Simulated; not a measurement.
# Se4P2Tl2, r2SCAN0: a self-consistent calculation at fixed positions

Program: an electronic-structure code (development build), plane waves with its own PAW datasets. The cell is a known structure type with other elements put in, at an estimated volume. It was generated, and needn't be a real material.

## Input

Lengths are in Å, energies in eV and positions fractional. Keys for the starting density, mixing and convergence are left out.

```yaml
crystal:
  lattice:
    - [4.085939, 0.0, 0.0]
    - [0.0, 4.398739, 0.0]
    - [0.0, 0.0, 11.72997]
  atoms:
    - { symbol: Se, position: [0.0, 0.5, 0.272] }
    - { symbol: Se, position: [0.5, 0.5, 0.772] }
    - { symbol: Se, position: [0.0, 0.5, 0.728] }
    - { symbol: Se, position: [0.5, 0.5, 0.228] }
    - { symbol: P, position: [0.0, 0.0, 0.0] }
    - { symbol: P, position: [0.5, 0.0, 0.5] }
    - { symbol: Tl, position: [0.5, 0.5, 0.0] }
    - { symbol: Tl, position: [0.0, 0.5, 0.5] }
kpoints:
  mp_grid: { grid: [3, 3, 1], shift: [0, 0, 0] }
magnetization:
  spin_polarized: false
scf:
  occupations: { method: fermi_dirac }
hamiltonian:
  pseudopotentials: { kind: paw }
  xc: r2scan0
basis:
  ecutwfc: 500
```

## Result

The hybrid ran on the mesh above. Its free energy and density were then corrected to a 5×4×2 mesh, by adding the change that an r2SCAN run showed between the two meshes.

- Free energy: -46328.8271 eV per cell, -5791.1034 eV per atom (its zero depends on the PAW datasets)
- Valence electrons: 100
- k-points at the start of the run: 4
- Spin: not polarised

Electrons near each atom are the smooth valence density's integral over a sphere (radii in Å: Se 1.40, P 1.39, Tl 1.40). The spheres may overlap, only waves up to 11 Å⁻¹ are summed, and the values aren't ionic charges.

| Atom | Electrons |
|---|---|
| Se 1 | 15.62 |
| Se 2 | 15.62 |
| Se 3 | 15.62 |
| Se 4 | 15.62 |
| P 5 | 3.97 |
| P 6 | 3.97 |
| Tl 7 | 11.24 |
| Tl 8 | 11.24 |

Long-wave Fourier components of the smooth valence density, as its integral over the cell times exp(-iG·r), in electrons:

| h k l | d, Å | Re | Im |
|---|---|---|---|
| 0 0 2 | 5.865 | -25.7 | 0.00 |
| 0 1 0 | 4.399 | -64.6 | 0.00 |
| 1 0 1 | 3.858 | -18.7 | 0.00 |
| 1 0 -1 | 3.858 | -18.7 | 0.00 |
| 0 1 2 | 3.519 | 34.2 | 0.00 |
| 0 1 -2 | 3.519 | 34.2 | 0.00 |
| 0 0 4 | 2.933 | 52.8 | 0.00 |
| 1 1 1 | 2.901 | 22.3 | 0.00 |
| 1 1 -1 | 2.901 | 22.3 | 0.00 |
| 1 -1 1 | 2.901 | 22.3 | 0.00 |
| 1 -1 -1 | 2.901 | 22.3 | 0.00 |
| 1 0 3 | 2.825 | 6.78 | 0.00 |
| 1 0 -3 | 2.825 | 6.78 | 0.00 |
| 0 1 4 | 2.440 | -40.8 | 0.00 |

This state isn't known to be the ground state.
